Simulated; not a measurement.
# P8Ag6, r2SCAN: a self-consistent calculation at fixed positions

Program: an electronic-structure code (development build), plane waves with its own PAW datasets. The cell is a known structure type with other elements put in, then strained and with its atoms displaced. It was generated, and needn't be a real material.

## Input

Lengths are in Å, energies in eV and positions fractional. Keys for the starting density, mixing and convergence are left out.

```yaml
crystal:
  lattice:
    - [-4.214058, 3.857633, 4.002325]
    - [4.107287, -4.167617, 4.205539]
    - [4.23825, 4.19181, -4.312309]
  atoms:
    - { symbol: P, position: [0.164093, 0.161973, 0.157519] }
    - { symbol: P, position: [0.833006, 0.504587, 0.005287] }
    - { symbol: P, position: [0.507107, 0.005678, 0.332074] }
    - { symbol: P, position: [0.009703, 0.830241, 0.500803] }
    - { symbol: P, position: [0.333162, 0.500352, 0.004701] }
    - { symbol: P, position: [0.674169, 0.672111, 0.671019] }
    - { symbol: P, position: [0.99809, 0.329554, 0.494046] }
    - { symbol: P, position: [0.4924, 0.002479, 0.834798] }
    - { symbol: Ag, position: [0.25743, 0.634517, 0.390073] }
    - { symbol: Ag, position: [0.371981, 0.244021, 0.624806] }
    - { symbol: Ag, position: [0.743367, 0.869724, 0.119719] }
    - { symbol: Ag, position: [0.124057, 0.752815, 0.876105] }
    - { symbol: Ag, position: [0.620272, 0.372635, 0.252379] }
    - { symbol: Ag, position: [0.882741, 0.125822, 0.748816] }
kpoints:
  mp_grid: { grid: [3, 3, 3], shift: [0.0, 0.0, 0.5] }
magnetization:
  spin_polarized: false
scf:
  occupations: { method: fermi_dirac }
  lower_state_search: "off"
hamiltonian:
  pseudopotentials: { kind: paw }
  xc: r2scan
basis:
  ecutwfc: 500
```

## Result

- Free energy: -51687.0332 eV per cell, -3691.9309 eV per atom (its zero depends on the PAW datasets)
- Energy extrapolated to zero smearing: -51686.9202 eV per cell
- Valence electrons: 154
- k-points at the start of the run: 14
- Spin: not polarised

Electrons near each atom are the smooth valence density's integral over a sphere (radii in Å: P 1.39, Ag 1.40). The spheres may overlap, only waves up to 11 Å⁻¹ are summed, and the values aren't ionic charges.

| Atom | Electrons |
|---|---|
| P 1 | 4.07 |
| P 2 | 4.06 |
| P 3 | 4.09 |
| P 4 | 4.10 |
| P 5 | 4.08 |
| P 6 | 4.09 |
| P 7 | 4.07 |
| P 8 | 4.09 |
| Ag 9 | 17.97 |
| Ag 10 | 17.96 |
| Ag 11 | 17.96 |
| Ag 12 | 17.98 |
| Ag 13 | 17.98 |
| Ag 14 | 17.96 |

Long-wave Fourier components of the smooth valence density, as its integral over the cell times exp(-iG·r), in electrons:

| h k l | d, Å | Re | Im |
|---|---|---|---|
| 0 1 -1 | 5.965 | 0.73 | -0.30 |
| 1 0 -1 | 5.920 | -1.28 | -0.84 |
| 0 0 1 | 5.799 | -0.65 | 1.27 |
| 1 -1 0 | 5.774 | 0.66 | -1.03 |
| 0 1 0 | 5.771 | 1.58 | 0.88 |
| 1 0 0 | 5.527 | -0.77 | -1.16 |
| 1 -1 -1 | 4.172 | 2.14 | -0.68 |
| 1 1 -1 | 4.094 | -2.19 | 0.28 |
| 1 -1 1 | 4.016 | 1.12 | 0.10 |
| 1 1 -2 | 3.465 | -19.4 | -35.3 |
| 1 0 -2 | 3.454 | -20.3 | -36.0 |
| 0 1 -2 | 3.417 | 19.6 | 37.4 |
| 0 2 -1 | 3.400 | -21.1 | 35.2 |
| 1 -2 0 | 3.384 | 21.1 | 34.9 |

This state isn't known to be the ground state.
